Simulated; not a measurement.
# Cm2Cl6, r2SCAN: a self-consistent calculation at fixed positions

Program: an electronic-structure code (development build), plane waves with its own PAW datasets. The cell is strained, with displaced atoms. It was generated, and needn't be a real material.

## Input

Lengths are in Å, energies in eV and positions fractional. Keys for the starting density, mixing and convergence are left out.

```yaml
crystal:
  lattice:
    - [3.617239, 6.363267, 0.020013]
    - [-3.632438, 6.372043, -0.014933]
    - [0.019833, 0.001664, 4.164033]
  atoms:
    - { symbol: Cm, position: [0.341592, 0.307374, 0.29517] }
    - { symbol: Cm, position: [0.66738, 0.673991, 0.724591] }
    - { symbol: Cl, position: [0.397657, 0.895733, 0.261628] }
    - { symbol: Cl, position: [0.133434, 0.269584, 0.739341] }
    - { symbol: Cl, position: [0.67379, 0.434068, 0.280235] }
    - { symbol: Cl, position: [0.614994, 0.04334, 0.649523] }
    - { symbol: Cl, position: [0.919946, 0.698463, 0.269941] }
    - { symbol: Cl, position: [0.289183, 0.617263, 0.722078] }
kpoints:
  mp_grid: { grid: [3, 3, 4], shift: [0.5, 0.5, 0.5] }
magnetization:
  spin_polarized: false
scf:
  occupations: { method: gaussian, width: 0.1776 }
  lower_state_search: standard
hamiltonian:
  pseudopotentials: { kind: paw }
  xc: r2scan
basis:
  ecutwfc: 500
```

## Result

- Free energy: -38905.8294 eV per cell, -4863.2287 eV per atom (its zero depends on the PAW datasets)
- Energy extrapolated to zero smearing: -38905.7190 eV per cell
- Valence electrons: 78
- k-points at the start of the run: 18
- Spin: not polarised

Electrons near each atom are the smooth valence density's integral over a sphere (radii in Å: Cm 1.40, Cl 1.28). The spheres may overlap, only waves up to 11 Å⁻¹ are summed, and the values aren't ionic charges.

| Atom | Electrons |
|---|---|
| Cm 1 | 15.44 |
| Cm 2 | 15.43 |
| Cl 3 | 6.33 |
| Cl 4 | 6.34 |
| Cl 5 | 6.34 |
| Cl 6 | 6.42 |
| Cl 7 | 6.29 |
| Cl 8 | 6.26 |

Long-wave Fourier components of the smooth valence density, as its integral over the cell times exp(-iG·r), in electrons:

| h k l | d, Å | Re | Im |
|---|---|---|---|
| 1 1 0 | 6.368 | -21.6 | -1.09 |
| 0 1 0 | 6.307 | -14.2 | 2.76 |
| 1 0 0 | 6.294 | -19.8 | -1.31 |
| 0 0 1 | 4.164 | -11.6 | -0.59 |
| 1 2 0 | 3.667 | 10.1 | 3.81 |
| 2 1 0 | 3.659 | 14.4 | 2.07 |
| 1 -1 0 | 3.625 | 16.0 | -1.48 |
| 0 1 -1 | 3.488 | 13.0 | 1.25 |
| 1 0 1 | 3.487 | -5.38 | 0.74 |
| 1 1 1 | 3.486 | 14.5 | -3.36 |
| 1 1 -1 | 3.484 | -7.20 | -2.42 |
| 0 1 1 | 3.462 | -11.4 | 1.62 |
| 1 0 -1 | 3.459 | 14.6 | -1.65 |
| 2 2 0 | 3.184 | -7.84 | -2.37 |

This state isn't known to be the ground state.
